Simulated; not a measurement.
# Rh2, PBE: a self-consistent calculation at fixed positions

Program: an electronic-structure code (development build), plane waves with its own PAW datasets. The system is an isolated atom, molecule or cluster in a periodic box.

## Input

Lengths are in Å, energies in eV and positions fractional. Keys for the starting density, mixing and convergence are left out.

```yaml
crystal:
  lattice:
    - [8.52235, 0.0, 0.0]
    - [0.0, 10.238841, 0.0]
    - [0.0, 0.0, 8.552282]
  atoms:
    - { symbol: Rh, position: [0.8277, 0.63301, 0.019676] }
    - { symbol: Rh, position: [0.627103, 0.773917, 0.706384] }
kpoints:
  mp_grid: { grid: [1, 1, 1], shift: [0.0, 0.0, 0.0] }
magnetization:
  spin_polarized: false
scf:
  occupations: { method: fermi_dirac }
  lower_state_search: "off"
hamiltonian:
  pseudopotentials: { kind: paw }
  xc: pbe
basis:
  ecutwfc: 420
```

## Result

- Free energy: -12794.7215 eV per cell, -6397.3608 eV per atom (its zero depends on the PAW datasets)
- Energy extrapolated to zero smearing: -12794.3239 eV per cell
- Valence electrons: 34
- k-points at the start of the run: 1
- Spin: not polarised

Electrons near each atom are the smooth valence density's integral over a sphere (radii in Å: Rh 1.40). The spheres may overlap, only waves up to 11 Å⁻¹ are summed, and the values aren't ionic charges.

| Atom | Electrons |
|---|---|
| Rh 1 | 15.69 |
| Rh 2 | 15.69 |

Long-wave Fourier components of the smooth valence density, as its integral over the cell times exp(-iG·r), in electrons:

| h k l | d, Å | Re | Im |
|---|---|---|---|
| 0 1 0 | 10.239 | -8.47 | 28.1 |
| 0 0 1 | 8.552 | 11.6 | 13.4 |
| 1 0 0 | 8.522 | -3.65 | 25.5 |
| 0 1 1 | 6.564 | -23.9 | 10.6 |
| 0 1 -1 | 6.564 | 2.44 | 3.82 |
| 1 1 0 | 6.550 | -27.2 | -12.6 |
| 1 -1 0 | 6.550 | 14.5 | -2.20 |
| 1 0 1 | 6.037 | 0.95 | -0.61 |
| 1 0 -1 | 6.037 | 18.5 | 21.1 |
| 1 1 1 | 5.200 | -3.07 | -10.8 |
| 1 1 -1 | 5.200 | -18.4 | 8.33 |
| 1 -1 1 | 5.200 | -10.0 | -8.62 |
| 1 -1 -1 | 5.200 | 15.2 | -24.3 |
| 0 2 0 | 5.119 | -15.2 | -10.0 |

This state isn't known to be the ground state.
